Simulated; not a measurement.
# NaK, r2SCAN0: a self-consistent calculation at fixed positions

Program: an electronic-structure code (development build), plane waves with its own PAW datasets. The cell is a known structure type with other elements put in, at an estimated volume. It was generated, and needn't be a real material.

## Input

Lengths are in Å, energies in eV and positions fractional. Keys for the starting density, mixing and convergence are left out.

```yaml
crystal:
  lattice:
    - [0.0, 3.164777, 3.164777]
    - [3.164777, 0.0, 3.164777]
    - [3.164777, 3.164777, 0.0]
  atoms:
    - { symbol: Na, position: [0.0, 0.0, 0.0] }
    - { symbol: K, position: [0.5, 0.5, 0.5] }
kpoints:
  mp_grid: { grid: [3, 3, 3], shift: [0, 0, 0] }
magnetization:
  spin_polarized: false
scf:
  occupations: { method: methfessel_paxton, width: 0.1628 }
hamiltonian:
  pseudopotentials: { kind: paw }
  xc: r2scan0
basis:
  ecutwfc: 500
```

## Result

The hybrid ran on the mesh above. Its free energy and density were then corrected to a 5×5×5 mesh, by adding the change that an r2SCAN run showed between the two meshes.

- Free energy: -3029.5312 eV per cell, -1514.7656 eV per atom (its zero depends on the PAW datasets)
- Valence electrons: 18
- k-points at the start of the run: 4
- Spin: not polarised

Electrons near each atom are the smooth valence density's integral over a sphere (radii in Å: Na 1.40, K 1.40). The spheres may overlap, only waves up to 11 Å⁻¹ are summed, and the values aren't ionic charges.

| Atom | Electrons |
|---|---|
| Na 1 | 8.31 |
| K 2 | 7.89 |

Long-wave Fourier components of the smooth valence density, as its integral over the cell times exp(-iG·r), in electrons:

| h k l | d, Å | Re | Im |
|---|---|---|---|
| 0 0 1 | 3.654 | 1.29 | 0.00 |
| 0 1 0 | 3.654 | 1.29 | 0.00 |
| 1 0 0 | 3.654 | 1.29 | 0.00 |
| 1 1 1 | 3.654 | 1.29 | 0.00 |
| 0 1 1 | 3.165 | 11.9 | 0.00 |
| 1 0 1 | 3.165 | 11.9 | 0.00 |
| 1 1 0 | 3.165 | 11.9 | 0.00 |
| 0 1 -1 | 2.238 | 9.36 | 0.00 |
| 1 0 -1 | 2.238 | 9.36 | 0.00 |
| 1 1 2 | 2.238 | 9.36 | 0.00 |
| 1 2 1 | 2.238 | 9.36 | 0.00 |
| 1 -1 0 | 2.238 | 9.36 | 0.00 |
| 2 1 1 | 2.238 | 9.36 | 0.00 |
| 0 1 2 | 1.908 | 2.46 | 0.00 |

This state isn't known to be the ground state.
